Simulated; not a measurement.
# Ni4CdYb, PBE: a self-consistent calculation at fixed positions

Program: an electronic-structure code (development build), plane waves with its own PAW datasets. The cell is a known structure type with other elements put in, at an estimated volume. It was generated, and needn't be a real material.

## Input

Lengths are in Å, energies in eV and positions fractional. Keys for the starting density, mixing and convergence are left out.

```yaml
crystal:
  lattice:
    - [0.0, 3.47092492, 3.47092492]
    - [3.47092492, 0.0, 3.47092492]
    - [3.47092492, 3.47092492, 0.0]
  atoms:
    - { symbol: Ni, position: [0.37413, 0.37413, 0.37413], spin: 2.0 }
    - { symbol: Ni, position: [0.87761, 0.37413, 0.37413], spin: 2.0 }
    - { symbol: Ni, position: [0.37413, 0.37413, 0.87761], spin: 2.0 }
    - { symbol: Ni, position: [0.37413, 0.87761, 0.37413], spin: 2.0 }
    - { symbol: Cd, position: [0.0, 0.0, 0.0] }
    - { symbol: Yb, position: [0.75, 0.75, 0.75], spin: 1.0 }
kpoints:
  mp_grid: { grid: [5, 5, 5], shift: [0.0, 0.0, 0.0] }
magnetization:
  spin_polarized: true
scf:
  occupations: { method: fermi_dirac }
hamiltonian:
  pseudopotentials: { kind: paw }
  xc: pbe
basis:
  ecutwfc: 420
```

## Result

- Free energy: -45409.8817 eV per cell, -7568.3136 eV per atom (its zero depends on the PAW datasets)
- Energy extrapolated to zero smearing: -45409.7085 eV per cell
- Valence electrons: 116
- k-points at the start of the run: 10
- Spin: collinear
- Total spin moment of the cell: about 0.5 μB

Electrons near each atom are the smooth valence density's integral over a sphere (radii in Å: Ni 1.38, Cd 1.40, Yb 1.40). The spheres may overlap, only waves up to 11 Å⁻¹ are summed, and the values aren't ionic charges. The spin moments are the program's own, from other spheres that don't overlap.

| Atom | Electrons | Spin moment, μB |
|---|---|---|
| Ni 1 | 17.92 | 0.07 |
| Ni 2 | 17.92 | 0.07 |
| Ni 3 | 17.92 | 0.07 |
| Ni 4 | 17.92 | 0.07 |
| Cd 5 | 18.80 | 0.00 |
| Yb 6 | 22.12 | 0.21 |

Long-wave Fourier components of the smooth valence density, as its integral over the cell times exp(-iG·r), in electrons:

| h k l | d, Å | Re | Im |
|---|---|---|---|
| 0 0 1 | 4.008 | -5.48 | -2.95 |
| 0 1 0 | 4.008 | -5.48 | -2.95 |
| 1 0 0 | 4.008 | -5.48 | -2.95 |
| 1 1 1 | 4.008 | -5.48 | 2.95 |
| 0 1 1 | 3.471 | -3.70 | 0.00 |
| 1 0 1 | 3.471 | -3.70 | 0.00 |
| 1 1 0 | 3.471 | -3.70 | 0.00 |
| 0 1 -1 | 2.454 | 25.7 | 0.00 |
| 1 0 -1 | 2.454 | 25.7 | 0.00 |
| 1 1 2 | 2.454 | 25.7 | 0.00 |
| 1 2 1 | 2.454 | 25.7 | 0.00 |
| 1 -1 0 | 2.454 | 25.7 | 0.00 |
| 2 1 1 | 2.454 | 25.7 | 0.00 |
| 0 1 2 | 2.093 | 25.2 | -27.7 |

This state isn't known to be the ground state.
